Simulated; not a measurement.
# Tl4Se4, PBE: a self-consistent calculation at fixed positions

Program: an electronic-structure code (development build), plane waves with its own PAW datasets. The cell is strained, with displaced atoms. It was generated, and needn't be a real material.

## Input

Lengths are in Å, energies in eV and positions fractional. Keys for the starting density, mixing and convergence are left out.

```yaml
crystal:
  lattice:
    - [-4.08125, 4.015467, 3.656252]
    - [3.953938, -3.976088, 3.465271]
    - [4.148174, 4.043012, -3.611135]
  atoms:
    - { symbol: Tl, position: [0.253791, 0.243411, 0.003161] }
    - { symbol: Tl, position: [0.725921, 0.718204, 0.979163] }
    - { symbol: Tl, position: [0.743836, 0.243134, 0.492413] }
    - { symbol: Tl, position: [0.226348, 0.764323, 0.469904] }
    - { symbol: Se, position: [0.700597, 0.188853, 0.873589] }
    - { symbol: Se, position: [0.162787, 0.313791, 0.475208] }
    - { symbol: Se, position: [0.336806, 0.846835, 0.140313] }
    - { symbol: Se, position: [0.828041, 0.688049, 0.504959] }
kpoints:
  mp_grid: { grid: [4, 4, 3], shift: [0.5, 0.5, 0.5] }
magnetization:
  spin_polarized: false
scf:
  occupations: { method: fermi_dirac }
  lower_state_search: "off"
hamiltonian:
  pseudopotentials: { kind: paw }
  xc: pbe
basis:
  ecutwfc: 420
```

## Result

- Free energy: -67654.8348 eV per cell, -8456.8544 eV per atom (its zero depends on the PAW datasets)
- Energy extrapolated to zero smearing: -67654.8252 eV per cell
- Valence electrons: 116
- k-points at the start of the run: 24
- Spin: not polarised

Electrons near each atom are the smooth valence density's integral over a sphere (radii in Å: Tl 1.40, Se 1.40). The spheres may overlap, only waves up to 11 Å⁻¹ are summed, and the values aren't ionic charges.

| Atom | Electrons |
|---|---|
| Tl 1 | 11.14 |
| Tl 2 | 11.13 |
| Tl 3 | 11.30 |
| Tl 4 | 11.25 |
| Se 5 | 14.84 |
| Se 6 | 14.87 |
| Se 7 | 14.95 |
| Se 8 | 14.92 |

Long-wave Fourier components of the smooth valence density, as its integral over the cell times exp(-iG·r), in electrons:

| h k l | d, Å | Re | Im |
|---|---|---|---|
| 0 0 1 | 5.760 | -9.12 | -3.89 |
| 1 -1 0 | 5.664 | -10.7 | -2.85 |
| 1 0 -1 | 5.444 | -0.37 | -0.41 |
| 1 0 0 | 5.365 | 1.68 | 1.77 |
| 0 1 -1 | 5.304 | 0.88 | 0.13 |
| 0 1 0 | 5.253 | 2.20 | -1.71 |
| 1 -1 -1 | 4.049 | 2.33 | -2.12 |
| 1 -1 1 | 4.029 | 2.84 | 3.56 |
| 1 1 -1 | 3.559 | 15.7 | -6.68 |
| 1 0 -2 | 3.279 | 29.0 | -1.23 |
| 2 -1 -1 | 3.257 | -31.6 | 0.98 |
| 0 1 -2 | 3.242 | -29.6 | 1.37 |
| 2 -1 0 | 3.235 | 26.6 | -0.11 |
| 1 0 1 | 3.227 | -38.7 | 1.63 |

This state isn't known to be the ground state.
